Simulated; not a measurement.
# La6Sb2O6, r2SCAN: a self-consistent calculation at fixed positions

Program: an electronic-structure code (development build), plane waves with its own PAW datasets. The cell is strained, with displaced atoms. It was generated, and needn't be a real material.

## Input

Lengths are in Å, energies in eV and positions fractional. Keys for the starting density, mixing and convergence are left out.

```yaml
crystal:
  lattice:
    - [-0.006754, 4.198462, -0.101339]
    - [7.012142, -2.110629, 0.058739]
    - [-1.05697, 2.368581, -10.835876]
  atoms:
    - { symbol: La, position: [0.614249, 0.835342, 0.579192] }
    - { symbol: La, position: [0.416723, 0.186023, 0.457079] }
    - { symbol: La, position: [0.622881, 0.377232, 0.107157] }
    - { symbol: La, position: [0.383355, 0.66988, 0.905036] }
    - { symbol: La, position: [0.206707, 0.103371, 0.778853] }
    - { symbol: La, position: [0.867232, 0.907953, 0.202928] }
    - { symbol: Sb, position: [0.102658, 0.535676, 0.310578] }
    - { symbol: Sb, position: [0.935997, 0.44441, 0.6803] }
    - { symbol: O, position: [0.18427, 0.942465, 0.572237] }
    - { symbol: O, position: [0.838205, 0.0604, 0.395374] }
    - { symbol: O, position: [0.492839, 0.050243, 0.1913] }
    - { symbol: O, position: [0.607967, 0.920338, 0.77641] }
    - { symbol: O, position: [0.186034, 0.331934, 0.992867] }
    - { symbol: O, position: [0.795271, 0.707757, 0.044263] }
kpoints:
  mp_grid: { grid: [5, 3, 2], shift: [0.5, 0.0, 0.0] }
magnetization:
  spin_polarized: false
scf:
  occupations: { method: fermi_dirac }
  lower_state_search: "off"
hamiltonian:
  pseudopotentials: { kind: paw }
  xc: r2scan
basis:
  ecutwfc: 500
```

## Result

- Free energy: -54021.2929 eV per cell, -3858.6638 eV per atom (its zero depends on the PAW datasets)
- Energy extrapolated to zero smearing: -54021.2421 eV per cell
- Valence electrons: 132
- k-points at the start of the run: 16
- Spin: not polarised

Electrons near each atom are the smooth valence density's integral over a sphere (radii in Å: La 1.40, Sb 1.40, O 0.95). The spheres may overlap, only waves up to 11 Å⁻¹ are summed, and the values aren't ionic charges.

| Atom | Electrons |
|---|---|
| La 1 | 8.43 |
| La 2 | 8.36 |
| La 3 | 8.22 |
| La 4 | 8.14 |
| La 5 | 8.20 |
| La 6 | 8.50 |
| Sb 7 | 13.21 |
| Sb 8 | 13.19 |
| O 9 | 5.85 |
| O 10 | 5.77 |
| O 11 | 5.69 |
| O 12 | 5.78 |
| O 13 | 5.63 |
| O 14 | 5.73 |

Long-wave Fourier components of the smooth valence density, as its integral over the cell times exp(-iG·r), in electrons:

| h k l | d, Å | Re | Im |
|---|---|---|---|
| 0 0 1 | 10.774 | -4.42 | -0.84 |
| 0 1 0 | 6.975 | 2.65 | 0.27 |
| 0 1 -1 | 6.137 | -10.3 | 1.43 |
| 0 1 1 | 5.609 | -13.4 | 5.70 |
| 0 0 2 | 5.387 | -9.91 | -8.89 |
| 0 1 -2 | 4.482 | -1.55 | 0.71 |
| 0 1 2 | 4.074 | 1.21 | -1.56 |
| 1 -1 1 | 4.002 | 9.20 | 0.38 |
| 1 0 1 | 3.964 | -2.53 | -0.48 |
| 1 0 0 | 3.938 | 5.44 | 0.55 |
| 1 -1 0 | 3.895 | -8.06 | 6.03 |
| 1 -1 2 | 3.623 | 0.84 | -5.46 |
| 0 0 3 | 3.591 | 7.35 | -2.70 |
| 1 0 2 | 3.535 | 4.28 | -2.00 |

This state isn't known to be the ground state.
